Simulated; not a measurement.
# Ag4Zr2, r2SCAN: a self-consistent calculation at fixed positions

Program: an electronic-structure code (development build), plane waves with its own PAW datasets. The cell is a known structure type with other elements put in, at an estimated volume. It was generated, and needn't be a real material.

## Input

Lengths are in Å, energies in eV and positions fractional. Keys for the starting density, mixing and convergence are left out.

```yaml
crystal:
  lattice:
    - [0.0, 4.513987, 0.0]
    - [3.501233, -2.256993, 3.925625]
    - [3.501233, 2.256993, -3.925625]
  atoms:
    - { symbol: Ag, position: [0.33, 0.28, 0.12] }
    - { symbol: Ag, position: [0.33, 0.88, 0.72] }
    - { symbol: Ag, position: [0.67, 0.12, 0.28] }
    - { symbol: Ag, position: [0.67, 0.72, 0.88] }
    - { symbol: Zr, position: [0.895, 0.645, 0.355] }
    - { symbol: Zr, position: [0.105, 0.355, 0.645] }
kpoints:
  mp_grid: { grid: [5, 4, 4], shift: [0.5, 0.0, 0.0] }
magnetization:
  spin_polarized: false
scf:
  occupations: { method: gaussian, width: 0.2136 }
  lower_state_search: "off"
hamiltonian:
  pseudopotentials: { kind: paw }
  xc: r2scan
basis:
  ecutwfc: 500
```

## Result

- Free energy: -38804.1688 eV per cell, -6467.3615 eV per atom (its zero depends on the PAW datasets)
- Energy extrapolated to zero smearing: -38804.0972 eV per cell
- Valence electrons: 100
- k-points at the start of the run: 27
- Spin: not polarised

Electrons near each atom are the smooth valence density's integral over a sphere (radii in Å: Ag 1.40, Zr 1.40). The spheres may overlap, only waves up to 11 Å⁻¹ are summed, and the values aren't ionic charges.

| Atom | Electrons |
|---|---|
| Ag 1 | 18.27 |
| Ag 2 | 18.27 |
| Ag 3 | 18.27 |
| Ag 4 | 18.27 |
| Zr 5 | 9.83 |
| Zr 6 | 9.83 |

Long-wave Fourier components of the smooth valence density, as its integral over the cell times exp(-iG·r), in electrons:

| h k l | d, Å | Re | Im |
|---|---|---|---|
| 0 0 1 | 5.226 | 6.50 | 0.00 |
| 0 1 0 | 5.226 | 6.50 | 0.00 |
| 0 1 -1 | 3.926 | 28.2 | 0.00 |
| 1 0 0 | 3.913 | -16.6 | 0.00 |
| 1 -1 1 | 3.913 | 16.6 | 0.00 |
| 0 1 1 | 3.501 | -31.5 | 0.00 |
| 1 0 -1 | 2.728 | -22.1 | 0.00 |
| 1 1 0 | 2.728 | -22.1 | 0.00 |
| 1 -2 1 | 2.728 | 22.1 | 0.00 |
| 1 -1 2 | 2.728 | 22.1 | 0.00 |
| 0 0 2 | 2.613 | -22.0 | 0.00 |
| 0 2 0 | 2.613 | -22.0 | 0.00 |
| 1 0 2 | 2.609 | -25.3 | 0.00 |
| 1 1 1 | 2.609 | 25.3 | 0.00 |

This state isn't known to be the ground state.
